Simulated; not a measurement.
# PGeO4, r2SCAN: a self-consistent calculation at fixed positions

Program: an electronic-structure code (development build), plane waves with its own PAW datasets. The cell is a known structure type with other elements put in, at an estimated volume. It was generated, and needn't be a real material.

## Input

Lengths are in Å, energies in eV and positions fractional. Keys for the starting density, mixing and convergence are left out.

```yaml
crystal:
  lattice:
    - [0.0, 4.676095, 0.0]
    - [4.676095, 0.0, 0.0]
    - [2.338048, 2.338048, -3.564238]
  atoms:
    - { symbol: P, position: [0.0, 0.0, 0.0] }
    - { symbol: Ge, position: [0.75, 0.25, 0.5] }
    - { symbol: O, position: [0.4, 0.3, 0.72] }
    - { symbol: O, position: [0.7, 0.12, 0.28] }
    - { symbol: O, position: [0.88, 0.98, 0.72] }
    - { symbol: O, position: [0.02, 0.6, 0.28] }
kpoints:
  mp_grid: { grid: [5, 5, 5], shift: [0.0, 0.0, 0.0] }
magnetization:
  spin_polarized: false
scf:
  occupations: { method: gaussian, width: 0.0471 }
  lower_state_search: "off"
hamiltonian:
  pseudopotentials: { kind: paw }
  xc: r2scan
basis:
  ecutwfc: 500
```

## Result

- Free energy: -7330.2635 eV per cell, -1221.7106 eV per atom (its zero depends on the PAW datasets)
- Energy extrapolated to zero smearing: -7330.2604 eV per cell
- Valence electrons: 43
- k-points at the start of the run: 21
- Spin: not polarised

Electrons near each atom are the smooth valence density's integral over a sphere (radii in Å: P 1.39, Ge 1.40, O 0.95). The spheres may overlap, only waves up to 11 Å⁻¹ are summed, and the values aren't ionic charges.

| Atom | Electrons |
|---|---|
| P 1 | 6.38 |
| Ge 2 | 18.15 |
| O 3 | 6.03 |
| O 4 | 6.03 |
| O 5 | 6.03 |
| O 6 | 6.03 |

Long-wave Fourier components of the smooth valence density, as its integral over the cell times exp(-iG·r), in electrons:

| h k l | d, Å | Re | Im |
|---|---|---|---|
| 0 1 0 | 3.910 | 5.39 | -15.4 |
| 1 0 0 | 3.910 | 5.39 | 15.4 |
| 1 0 1 | 3.910 | 5.39 | -15.4 |
| 0 1 1 | 3.910 | 5.39 | 15.4 |
| 0 0 1 | 3.564 | -12.0 | 0.00 |
| 1 1 1 | 3.307 | -8.78 | 0.00 |
| 1 -1 0 | 3.307 | -8.78 | 0.00 |
| 1 1 0 | 2.424 | 9.34 | 12.8 |
| 1 1 2 | 2.424 | 9.34 | -12.8 |
| 1 -1 1 | 2.424 | 9.34 | 12.8 |
| 1 -1 -1 | 2.424 | 9.34 | -12.8 |
| 0 2 1 | 2.338 | -1.46 | 0.00 |
| 2 0 1 | 2.338 | -1.46 | 0.00 |
| 0 1 2 | 2.118 | -2.34 | -5.73 |

This state isn't known to be the ground state.
